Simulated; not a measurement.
# Pb2Ti2O6, PBEsol: a self-consistent calculation at fixed positions

Program: an electronic-structure code (development build), plane waves with its own PAW datasets. The cell is strained, with displaced atoms. It was generated, and needn't be a real material.

## Input

Lengths are in Å, energies in eV and positions fractional. Keys for the starting density, mixing and convergence are left out.

```yaml
crystal:
  lattice:
    - [7.709061, 0.253725, -0.097266]
    - [0.126862, 3.964601, 0.146062]
    - [-0.050883, 0.15282, 4.13769]
  atoms:
    - { symbol: Pb, position: [0.000707, 0.016517, 0.997229] }
    - { symbol: Pb, position: [0.504025, 0.004376, 0.978512] }
    - { symbol: Ti, position: [0.24095, 0.515637, 0.539794] }
    - { symbol: Ti, position: [0.736182, 0.476883, 0.517895] }
    - { symbol: O, position: [0.249579, 0.505409, 0.113081] }
    - { symbol: O, position: [0.745953, 0.483877, 0.103024] }
    - { symbol: O, position: [0.262142, 0.006478, 0.572564] }
    - { symbol: O, position: [0.758574, 0.989044, 0.599506] }
    - { symbol: O, position: [0.004653, 0.521518, 0.592783] }
    - { symbol: O, position: [0.511745, 0.495039, 0.591771] }
kpoints:
  mp_grid: { grid: [3, 5, 4], shift: [0.0, 0.5, 0.5] }
magnetization:
  spin_polarized: false
scf:
  occupations: { method: fermi_dirac }
  lower_state_search: "off"
hamiltonian:
  pseudopotentials: { kind: paw }
  xc: pbesol
basis:
  ecutwfc: 420
```

## Result

- Free energy: -31830.3706 eV per cell, -3183.0371 eV per atom (its zero depends on the PAW datasets)
- Energy extrapolated to zero smearing: -31830.3706 eV per cell
- Valence electrons: 88
- k-points at the start of the run: 30
- Spin: not polarised

Electrons near each atom are the smooth valence density's integral over a sphere (radii in Å: Pb 1.40, Ti 1.40, O 0.95). The spheres may overlap, only waves up to 11 Å⁻¹ are summed, and the values aren't ionic charges.

| Atom | Electrons |
|---|---|
| Pb 1 | 11.82 |
| Pb 2 | 11.85 |
| Ti 3 | 12.14 |
| Ti 4 | 12.50 |
| O 5 | 5.67 |
| O 6 | 5.71 |
| O 7 | 5.66 |
| O 8 | 5.66 |
| O 9 | 5.69 |
| O 10 | 5.75 |

Long-wave Fourier components of the smooth valence density, as the integral over the cell of the density times exp(-iG·r), in electrons:

| h k l | d, Å | Re | Im |
|---|---|---|---|
| 1 0 0 | 7.695 | -0.56 | 0.50 |
| 0 0 1 | 4.128 | -7.63 | 9.00 |
| 0 1 0 | 3.950 | -8.55 | -1.29 |
| 2 0 0 | 3.847 | -8.51 | -3.04 |
| 1 0 -1 | 3.682 | 0.40 | 1.32 |
| 1 1 0 | 3.613 | 2.37 | 0.38 |
| 1 0 1 | 3.595 | 0.33 | -0.47 |
| 1 -1 0 | 3.423 | -1.87 | -0.33 |
| 0 1 1 | 2.967 | 20.9 | 2.58 |
| 2 0 -1 | 2.855 | 20.7 | -3.24 |
| 2 1 0 | 2.852 | 18.9 | 3.88 |
| 1 1 1 | 2.796 | -2.52 | -1.84 |
| 2 0 1 | 2.775 | 20.5 | 5.38 |
| 0 1 -1 | 2.753 | 20.4 | -4.85 |

This state isn't known to be the ground state.
